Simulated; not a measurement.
# Rb2Tb2Zn2Te6, revPBE: a self-consistent calculation at fixed positions

Program: an electronic-structure code (development build), plane waves with its own PAW datasets. The cell is a known structure type with other elements put in, then strained and with its atoms displaced. It was generated, and needn't be a real material.

## Input

Lengths are in Å, energies in eV and positions fractional. Keys for the starting density, mixing and convergence are left out.

```yaml
crystal:
  lattice:
    - [4.392979, -0.065414, -0.039522]
    - [2.320683, -8.377339, 0.072446]
    - [0.104783, 0.128762, -11.391007]
  atoms:
    - { symbol: Rb, position: [0.670634, 0.510271, 0.76313] }
    - { symbol: Rb, position: [0.257902, 0.537451, 0.224361] }
    - { symbol: Tb, position: [0.976495, 0.003884, 0.999609] }
    - { symbol: Tb, position: [0.975983, 0.977206, 0.514455] }
    - { symbol: Zn, position: [0.283393, 0.089689, 0.741748] }
    - { symbol: Zn, position: [0.490158, 0.8994, 0.252763] }
    - { symbol: Te, position: [0.374704, 0.222763, 0.920937] }
    - { symbol: Te, position: [0.586607, 0.768219, 0.444128] }
    - { symbol: Te, position: [0.635765, 0.747844, 0.051247] }
    - { symbol: Te, position: [0.401332, 0.224114, 0.56755] }
    - { symbol: Te, position: [0.112797, 0.900565, 0.77299] }
    - { symbol: Te, position: [0.889056, 0.135681, 0.241649] }
kpoints:
  mp_grid: { grid: [4, 2, 2], shift: [0.5, 0.5, 0.5] }
magnetization:
  spin_polarized: false
scf:
  occupations: { method: fermi_dirac }
  lower_state_search: "off"
hamiltonian:
  pseudopotentials: { kind: paw }
  xc: revpbe
basis:
  ecutwfc: 420
```

## Result

- Free energy: -75009.1863 eV per cell, -6250.7655 eV per atom (its zero depends on the PAW datasets)
- Energy extrapolated to zero smearing: -75008.3500 eV per cell
- Valence electrons: 176
- k-points at the start of the run: 8
- Spin: not polarised

Electrons near each atom are the smooth valence density's integral over a sphere (radii in Å: Rb 1.40, Tb 1.40, Zn 1.40, Te 1.40). The spheres may overlap, only waves up to 11 Å⁻¹ are summed, and the values aren't ionic charges.

| Atom | Electrons |
|---|---|
| Rb 1 | 7.45 |
| Rb 2 | 7.47 |
| Tb 3 | 16.95 |
| Tb 4 | 16.92 |
| Zn 5 | 12.17 |
| Zn 6 | 11.22 |
| Te 7 | 14.30 |
| Te 8 | 14.31 |
| Te 9 | 14.23 |
| Te 10 | 14.26 |
| Te 11 | 14.67 |
| Te 12 | 14.13 |

Long-wave Fourier components of the smooth valence density, as its integral over the cell times exp(-iG·r), in electrons:

| h k l | d, Å | Re | Im |
|---|---|---|---|
| 0 0 1 | 11.387 | 3.99 | 5.09 |
| 0 1 0 | 8.340 | 66.2 | 2.82 |
| 0 1 -1 | 6.803 | -18.0 | -6.35 |
| 0 1 1 | 6.657 | 14.6 | 4.47 |
| 0 0 2 | 5.694 | 8.55 | -0.36 |
| 0 1 -2 | 4.753 | 12.7 | 5.38 |
| 0 1 2 | 4.653 | 7.54 | 7.39 |
| 1 1 0 | 4.278 | 6.95 | -12.1 |
| 1 0 0 | 4.215 | -4.68 | -6.95 |
| 0 2 0 | 4.170 | 1.81 | -5.43 |
| 1 1 1 | 4.021 | -1.06 | -1.95 |
| 1 1 -1 | 3.989 | 3.74 | -2.06 |
| 1 0 1 | 3.984 | 30.0 | 5.16 |
| 0 2 -1 | 3.945 | 4.69 | -12.6 |

This state isn't known to be the ground state.
